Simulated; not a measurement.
# Sn8Sm4, r2SCAN: a self-consistent calculation at fixed positions

Program: an electronic-structure code (development build), plane waves with its own PAW datasets. The cell is a known structure type with other elements put in, at an estimated volume. It was generated, and needn't be a real material.

## Input

Lengths are in Å, energies in eV and positions fractional. Keys for the starting density, mixing and convergence are left out.

```yaml
crystal:
  lattice:
    - [6.272817, 0.0, 0.0]
    - [-3.136408, 5.432423, 0.0]
    - [0.0, 0.0, 9.884334]
  atoms:
    - { symbol: Sn, position: [0.0, 0.0, 0.0] }
    - { symbol: Sn, position: [0.0, 0.0, 0.5] }
    - { symbol: Sm, position: [0.3333, 0.6667, 0.063] }
    - { symbol: Sm, position: [0.6666, 0.3333, 0.563] }
    - { symbol: Sm, position: [0.3333, 0.6667, 0.437] }
    - { symbol: Sm, position: [0.6667, 0.3334, 0.937] }
    - { symbol: Sn, position: [0.833, 0.666, 0.25] }
    - { symbol: Sn, position: [0.167, 0.833, 0.75] }
    - { symbol: Sn, position: [0.334, 0.167, 0.25] }
    - { symbol: Sn, position: [0.167, 0.334, 0.75] }
    - { symbol: Sn, position: [0.833, 0.167, 0.25] }
    - { symbol: Sn, position: [0.666, 0.833, 0.75] }
kpoints:
  mp_grid: { grid: [4, 4, 2], shift: [0.0, 0.0, 0.5] }
magnetization:
  spin_polarized: false
scf:
  occupations: { method: fermi_dirac, width: 0.0442 }
hamiltonian:
  pseudopotentials: { kind: paw }
  xc: r2scan
basis:
  ecutwfc: 500
```

## Result

- Free energy: -81326.2652 eV per cell, -6777.1888 eV per atom (its zero depends on the PAW datasets)
- Energy extrapolated to zero smearing: -81326.2129 eV per cell
- Valence electrons: 176
- k-points at the start of the run: 10
- Spin: not polarised

Electrons near each atom are the smooth valence density's integral over a sphere (radii in Å: Sn 1.40, Sm 1.40). The spheres may overlap, only waves up to 11 Å⁻¹ are summed, and the values aren't ionic charges.

| Atom | Electrons |
|---|---|
| Sn 1 | 12.25 |
| Sn 2 | 12.25 |
| Sm 3 | 13.67 |
| Sm 4 | 13.67 |
| Sm 5 | 13.67 |
| Sm 6 | 13.67 |
| Sn 7 | 12.27 |
| Sn 8 | 12.27 |
| Sn 9 | 12.27 |
| Sn 10 | 12.27 |
| Sn 11 | 12.28 |
| Sn 12 | 12.27 |

Long-wave Fourier components of the smooth valence density, as its integral over the cell times exp(-iG·r), in electrons:

| h k l | d, Å | Re | Im |
|---|---|---|---|
| 0 1 0 | 5.432 | 9.00 | 0.00 |
| 1 0 0 | 5.432 | 9.00 | 0.00 |
| 1 -1 0 | 5.432 | 8.99 | -0.01 |
| 0 0 2 | 4.942 | -10.4 | 0.00 |
| 0 1 1 | 4.761 | -3.10 | 0.00 |
| 0 1 -1 | 4.761 | 3.06 | 0.01 |
| 1 0 1 | 4.761 | 3.10 | 0.00 |
| 1 0 -1 | 4.761 | -3.06 | 0.01 |
| 1 -1 1 | 4.761 | -3.08 | 0.00 |
| 1 -1 -1 | 4.761 | 3.08 | 0.00 |
| 0 1 2 | 3.656 | -4.69 | 0.00 |
| 0 1 -2 | 3.656 | -4.68 | 0.01 |
| 1 0 2 | 3.656 | -4.69 | 0.00 |
| 1 0 -2 | 3.656 | -4.68 | -0.01 |

This state isn't known to be the ground state.
